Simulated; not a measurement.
# O2LiCr, a composed functional: a self-consistent calculation at fixed positions

Program: an electronic-structure code (development build), plane waves with its own PAW datasets. The cell is strained, with displaced atoms. It was generated, and needn't be a real material.

## Input

Lengths are in Å, energies in eV and positions fractional. Keys for the starting density, mixing and convergence are left out.

```yaml
crystal:
  lattice:
    - [2.912988, 0.007267, -0.03315]
    - [-1.4502, 2.535432, -0.000772]
    - [-0.059164, -1.725922, 4.834528]
  atoms:
    - { symbol: O, position: [0.257119, 0.483527, 0.722702] }
    - { symbol: O, position: [0.812316, 0.53518, 0.272685] }
    - { symbol: Li, position: [0.90147, 0.948684, 0.988242] }
    - { symbol: Cr, position: [0.484806, 0.984024, 0.440533], spin: 3.0 }
kpoints:
  mp_grid: { grid: [4, 5, 2], shift: [0, 0, 0] }
magnetization:
  spin_polarized: true
scf:
  occupations: { method: cold, width: 0.0182 }
hamiltonian:
  pseudopotentials: { kind: paw }
  xc:
    exchange: pbe
    correlation: pbe
    exx: { coeff: 0.107, omega: 0.32 }
basis:
  ecutwfc: 420
```

## Result

The hybrid ran on the mesh above. Its free energy and density were then corrected to a 7×7×4 mesh, by adding the change that a PBE run showed between the two meshes.

- Free energy: -4719.0658 eV per cell, -1179.7665 eV per atom (its zero depends on the PAW datasets)
- Valence electrons: 29
- k-points at the start of the run: 22
- Spin: collinear
- Total spin moment of the cell: about 3.0 μB

Electrons near each atom are the smooth valence density's integral over a sphere (radii in Å: O 0.95, Li 1.40, Cr 1.40). The spheres may overlap, only waves up to 11 Å⁻¹ are summed, and the values aren't ionic charges. The spin moments are the program's own, from other spheres that don't overlap.

| Atom | Electrons | Spin moment, μB |
|---|---|---|
| O 1 | 5.67 | 0.03 |
| O 2 | 5.91 | 0.05 |
| Li 3 | 3.51 | 0.00 |
| Cr 4 | 14.42 | 2.16 |

Long-wave Fourier components of the smooth valence density, as the integral over the cell of the density times exp(-iG·r), in electrons:

| h k l | d, Å | Re | Im |
|---|---|---|---|
| 0 0 1 | 4.822 | -10.1 | -3.96 |
| 0 1 -1 | 2.506 | -6.30 | 2.61 |
| 1 -1 0 | 2.489 | -6.63 | 0.53 |
| 1 0 0 | 2.482 | -5.41 | -0.02 |
| 0 0 2 | 2.411 | 0.22 | 5.47 |
| 1 0 -1 | 2.409 | 1.68 | 0.46 |
| 0 1 0 | 2.385 | 2.01 | 1.77 |
| 1 -1 1 | 2.371 | 1.54 | 4.53 |
| 0 1 -2 | 2.091 | 13.4 | -4.51 |
| 1 -1 -1 | 2.081 | 14.2 | -3.34 |
| 1 0 1 | 2.049 | 13.0 | 2.83 |
| 1 0 -2 | 1.931 | -3.03 | 4.34 |
| 0 1 1 | 1.895 | -2.48 | -2.33 |
| 1 -1 2 | 1.889 | -1.50 | -3.78 |

This state isn't known to be the ground state. The atoms' spin moments are those before the correction to the finer mesh. A hybrid can settle in a wrong state on a partly filled d or f shell, so these values are doubtful.
